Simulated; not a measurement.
# C2B4TbNdNi4, PBE: a self-consistent calculation at fixed positions

Program: an electronic-structure code (development build), plane waves with its own PAW datasets. The cell is a crystal's, with a point defect. It was generated, and needn't be a real material.

## Input

Lengths are in Å, energies in eV and positions fractional. Keys for the starting density, mixing and convergence are left out.

```yaml
crystal:
  lattice:
    - [-1.782819, 1.776478, 5.216441]
    - [3.552309, -0.002137, -0.0038]
    - [-0.004273, 7.062342, 0.013343]
  atoms:
    - { symbol: C, position: [0.001869, 0.013698, 0.998964] }
    - { symbol: C, position: [0.003749, 0.999181, 0.484018] }
    - { symbol: B, position: [0.304627, 0.15201, 0.936289] }
    - { symbol: B, position: [0.260578, 0.156129, 0.454827] }
    - { symbol: B, position: [0.714212, 0.836555, 0.561085] }
    - { symbol: B, position: [0.749344, 0.85515, 0.067266] }
    - { symbol: Tb, position: [0.0063, 0.544821, 0.240028] }
    - { symbol: Nd, position: [0.991509, 0.509393, 0.741415] }
    - { symbol: Ni, position: [0.495876, 0.254962, 0.639556] }
    - { symbol: Ni, position: [0.500041, 0.235396, 0.126438] }
    - { symbol: Ni, position: [0.507776, 0.713558, 0.850757] }
    - { symbol: Ni, position: [0.481788, 0.730812, 0.36516] }
kpoints:
  mp_grid: { grid: [4, 5, 3], shift: [0.5, 0.0, 0.0] }
magnetization:
  spin_polarized: false
scf:
  occupations: { method: fermi_dirac }
  lower_state_search: "off"
hamiltonian:
  pseudopotentials: { kind: paw }
  xc: pbe
basis:
  ecutwfc: 420
```

## Result

- Free energy: -41756.8018 eV per cell, -3479.7335 eV per atom (its zero depends on the PAW datasets)
- Energy extrapolated to zero smearing: -41756.1447 eV per cell
- Valence electrons: 125
- k-points at the start of the run: 30
- Spin: not polarised

Electrons near each atom are the smooth valence density's integral over a sphere (radii in Å: C 1.06, B 1.15, Tb 1.40, Nd 1.40, Ni 1.38). The spheres may overlap, only waves up to 11 Å⁻¹ are summed, and the values aren't ionic charges.

| Atom | Electrons |
|---|---|
| C 1 | 4.39 |
| C 2 | 4.40 |
| B 3 | 3.38 |
| B 4 | 3.63 |
| B 5 | 3.37 |
| B 6 | 3.65 |
| Tb 7 | 17.07 |
| Nd 8 | 11.74 |
| Ni 9 | 18.27 |
| Ni 10 | 18.05 |
| Ni 11 | 18.28 |
| Ni 12 | 18.05 |

Long-wave Fourier components of the smooth valence density, as its integral over the cell times exp(-iG·r), in electrons:

| h k l | d, Å | Re | Im |
|---|---|---|---|
| 0 0 1 | 6.681 | 0.14 | -3.37 |
| 1 0 0 | 5.211 | -33.4 | -1.58 |
| 1 0 1 | 4.962 | -2.13 | -5.61 |
| 1 0 -1 | 3.584 | 2.66 | 9.48 |
| 1 -1 0 | 3.365 | -6.06 | -4.45 |
| 0 1 0 | 3.360 | -14.7 | 3.35 |
| 1 0 2 | 3.348 | -1.54 | -1.57 |
| 0 0 2 | 3.341 | -18.7 | -2.69 |
| 1 -1 1 | 3.140 | -1.31 | 6.66 |
| 0 1 1 | 3.136 | 3.52 | -0.14 |
| 1 -1 -1 | 2.886 | 1.59 | -11.1 |
| 0 1 -1 | 2.884 | -2.96 | -3.89 |
| 2 0 1 | 2.748 | 1.85 | -5.58 |
| 2 0 0 | 2.606 | 65.8 | 2.29 |

This state isn't known to be the ground state.
